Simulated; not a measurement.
# Cs2F6Al, r2SCAN: a self-consistent calculation at fixed positions

Program: an electronic-structure code (development build), plane waves with its own PAW datasets. The cell is a crystal's, with a point defect. It was generated, and needn't be a real material.

## Input

Lengths are in Å, energies in eV and positions fractional. Keys for the starting density, mixing and convergence are left out.

```yaml
crystal:
  lattice:
    - [0.035664, 4.326258, 4.472099]
    - [4.455447, -0.027958, 4.535722]
    - [4.345502, 4.279935, 0.081987]
  atoms:
    - { symbol: Cs, position: [0.252153, 0.248529, 0.249704] }
    - { symbol: Cs, position: [0.745315, 0.749785, 0.75625] }
    - { symbol: F, position: [0.773043, 0.220316, 0.231151] }
    - { symbol: F, position: [0.213716, 0.790515, 0.218081] }
    - { symbol: F, position: [0.22456, 0.778362, 0.774118] }
    - { symbol: F, position: [0.777019, 0.226447, 0.781664] }
    - { symbol: F, position: [0.231876, 0.219565, 0.779813] }
    - { symbol: F, position: [0.780855, 0.772019, 0.221974] }
    - { symbol: Al, position: [0.505733, 0.502056, 0.498434] }
kpoints:
  mp_grid: { grid: [4, 4, 4], shift: [0.5, 0.5, 0.5] }
magnetization:
  spin_polarized: false
scf:
  occupations: { method: gaussian, width: 0.0214 }
  lower_state_search: "off"
hamiltonian:
  pseudopotentials: { kind: paw }
  xc: r2scan
total_charge: -2
basis:
  ecutwfc: 500
```

## Result

- Free energy: -16765.7962 eV per cell, -1862.8662 eV per atom (its zero depends on the PAW datasets)
- Energy extrapolated to zero smearing: -16765.7948 eV per cell
- Valence electrons: 65
- k-points at the start of the run: 32
- Spin: not polarised

Electrons near each atom are the smooth valence density's integral over a sphere (radii in Å: Cs 1.40, F 0.96, Al 1.40). The spheres may overlap, only waves up to 11 Å⁻¹ are summed, and the values aren't ionic charges.

| Atom | Electrons |
|---|---|
| Cs 1 | 6.76 |
| Cs 2 | 6.76 |
| F 3 | 6.68 |
| F 4 | 6.67 |
| F 5 | 6.68 |
| F 6 | 6.67 |
| F 7 | 6.68 |
| F 8 | 6.68 |
| Al 9 | 1.57 |

Long-wave Fourier components of the smooth valence density, as its integral over the cell times exp(-iG·r), in electrons:

| h k l | d, Å | Re | Im |
|---|---|---|---|
| 0 1 0 | 5.141 | 5.82 | -0.05 |
| 1 1 1 | 5.096 | 5.11 | -0.07 |
| 1 0 0 | 5.046 | 4.98 | 0.03 |
| 0 0 1 | 4.974 | 5.62 | -0.06 |
| 1 1 0 | 4.461 | 4.24 | -0.19 |
| 0 1 1 | 4.380 | 4.32 | -0.12 |
| 1 0 1 | 4.317 | 4.73 | -0.96 |
| 1 2 1 | 3.178 | -3.12 | -0.98 |
| 2 1 1 | 3.109 | -3.10 | 0.60 |
| 1 -1 0 | 3.101 | -2.95 | -1.64 |
| 0 1 -1 | 3.095 | -2.95 | 0.59 |
| 1 0 -1 | 3.075 | -3.47 | 0.57 |
| 1 1 2 | 3.049 | -3.26 | 0.03 |
| 1 2 0 | 2.703 | -0.70 | -0.16 |

This state isn't known to be the ground state.
